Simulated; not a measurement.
# CeSb, PBE: a self-consistent calculation at fixed positions

Program: an electronic-structure code (development build), plane waves with its own PAW datasets. The cell is a known structure type with other elements put in, then strained and with its atoms displaced. It was generated, and needn't be a real material.

## Input

Lengths are in Å, energies in eV and positions fractional. Keys for the starting density, mixing and convergence are left out.

```yaml
crystal:
  lattice:
    - [0.000486, 3.166675, 3.200201]
    - [3.170895, -0.007498, 3.208185]
    - [3.143673, 3.147438, 0.019724]
  atoms:
    - { symbol: Ce, position: [0.013142, 0.969905, 0.989188] }
    - { symbol: Sb, position: [0.470944, 0.493528, 0.51376] }
kpoints:
  mp_grid: { grid: [5, 5, 5], shift: [0.5, 0.0, 0.5] }
magnetization:
  spin_polarized: false
scf:
  occupations: { method: fermi_dirac }
  lower_state_search: "off"
hamiltonian:
  pseudopotentials: { kind: paw }
  xc: pbe
basis:
  ecutwfc: 420
```

## Result

- Free energy: -13062.1845 eV per cell, -6531.0922 eV per atom (its zero depends on the PAW datasets)
- Energy extrapolated to zero smearing: -13062.0598 eV per cell
- Valence electrons: 27
- k-points at the start of the run: 63
- Spin: not polarised

Electrons near each atom are the smooth valence density's integral over a sphere (radii in Å: Ce 1.40, Sb 1.40). The spheres may overlap, only waves up to 11 Å⁻¹ are summed, and the values aren't ionic charges.

| Atom | Electrons |
|---|---|
| Ce 1 | 9.30 |
| Sb 2 | 13.29 |

Long-wave Fourier components of the smooth valence density, as its integral over the cell times exp(-iG·r), in electrons:

| h k l | d, Å | Re | Im |
|---|---|---|---|
| 0 1 0 | 3.678 | -4.41 | 0.73 |
| 1 1 1 | 3.666 | -4.31 | -0.36 |
| 1 0 0 | 3.665 | -4.16 | -2.40 |
| 0 0 1 | 3.636 | -4.29 | 1.31 |
| 1 1 0 | 3.194 | 14.1 | 2.61 |
| 1 0 1 | 3.161 | 14.2 | 0.82 |
| 0 1 1 | 3.157 | 14.0 | 0.81 |
| 1 2 1 | 2.255 | 8.83 | 2.03 |
| 2 1 1 | 2.251 | 8.73 | 2.32 |
| 1 -1 0 | 2.243 | 8.86 | 0.30 |
| 0 1 -1 | 2.243 | 8.95 | 1.13 |
| 1 0 -1 | 2.236 | 8.71 | 1.41 |
| 1 1 2 | 2.224 | 8.81 | 0.88 |
| 2 2 1 | 1.927 | -3.90 | -1.57 |

This state isn't known to be the ground state.
